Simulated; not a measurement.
# V4O6, r2SCAN +U: a self-consistent calculation at fixed positions

Program: an electronic-structure code (development build), plane waves with its own PAW datasets. The cell is strained, with displaced atoms. It was generated, and needn't be a real material.

## Input

Lengths are in Å, energies in eV and positions fractional. Keys for the starting density, mixing and convergence are left out.

```yaml
crystal:
  lattice:
    - [5.56585712, 0.00344298, 0.01396945]
    - [3.28843908, 4.49840209, 0.01370426]
    - [3.29716167, 1.67613571, 4.20647229]
  atoms:
    - { symbol: V, position: [0.10857164, 0.09548241, 0.09307802], spin: 2.0 }
    - { symbol: V, position: [0.40497087, 0.40611677, 0.39412956], spin: -2.0 }
    - { symbol: V, position: [0.89365179, 0.89603707, 0.90866956], spin: 2.0 }
    - { symbol: V, position: [0.60477448, 0.60200573, 0.59767919], spin: -2.0 }
    - { symbol: O, position: [0.69275124, 0.80268754, 0.24538012], spin: 0.0 }
    - { symbol: O, position: [0.25953886, 0.69467827, 0.79504635], spin: 0.0 }
    - { symbol: O, position: [0.80722384, 0.24487912, 0.699876], spin: 0.0 }
    - { symbol: O, position: [0.31332144, 0.20602053, 0.72592952], spin: 0.0 }
    - { symbol: O, position: [0.74882139, 0.30672733, 0.19425212], spin: 0.0 }
    - { symbol: O, position: [0.1980948, 0.75153144, 0.2892046], spin: 0.0 }
kpoints:
  mp_grid: { grid: [4, 4, 4], shift: [0.0, 0.0, 0.5] }
magnetization:
  spin_polarized: true
scf:
  occupations: { method: gaussian, width: 0.014 }
hamiltonian:
  pseudopotentials: { kind: paw }
  xc: r2scan
  hubbard:
    projectors: all-electron-ortho-atomic
    sites: [{ species: V, l: d, u_eff: 1.58 }]
basis:
  ecutwfc: 500
```

## Result

- Free energy: -15054.8918 eV per cell, -1505.4892 eV per atom (its zero depends on the PAW datasets)
- Energy extrapolated to zero smearing: -15054.8918 eV per cell
- Valence electrons: 88
- k-points at the start of the run: 32
- Spin: collinear
- Total spin moment of the cell: about 0.0 μB

Electrons near each atom are the smooth valence density's integral over a sphere (radii in Å: V 1.40, O 0.95). The spheres may overlap, only waves up to 11 Å⁻¹ are summed, and the values aren't ionic charges. The spin moments are the program's own, from other spheres that don't overlap.

| Atom | Electrons | Spin moment, μB |
|---|---|---|
| V 1 | 16.71 | 0.93 |
| V 2 | 17.71 | 0.64 |
| V 3 | 17.09 | -0.77 |
| V 4 | 17.08 | -0.81 |
| O 5 | 6.55 | 0.10 |
| O 6 | 6.42 | 0.10 |
| O 7 | 6.42 | 0.10 |
| O 8 | 6.49 | -0.09 |
| O 9 | 6.45 | -0.10 |
| O 10 | 6.55 | -0.10 |

Long-wave Fourier components of the smooth valence density, as the integral over the cell of the density times exp(-iG·r), in electrons:

| h k l | d, Å | Re | Im |
|---|---|---|---|
| 1 1 1 | 4.758 | 0.30 | -0.28 |
| 0 0 1 | 4.196 | 0.44 | -0.54 |
| 0 1 0 | 4.175 | -0.36 | 0.75 |
| 1 0 0 | 4.170 | -1.26 | 0.41 |
| 0 1 1 | 3.733 | 21.7 | 0.86 |
| 1 0 1 | 3.731 | 20.6 | 0.46 |
| 1 1 0 | 3.721 | 20.3 | -0.14 |
| 1 1 2 | 2.777 | -33.0 | 0.24 |
| 1 2 1 | 2.760 | -32.8 | 0.38 |
| 2 1 1 | 2.757 | -32.9 | 0.16 |
| 0 1 -1 | 2.527 | 20.4 | 0.57 |
| 1 0 -1 | 2.526 | 21.2 | 0.07 |
| 1 -1 0 | 2.519 | 20.9 | -0.15 |
| 1 2 2 | 2.395 | 0.95 | -0.76 |

This state isn't known to be the ground state.
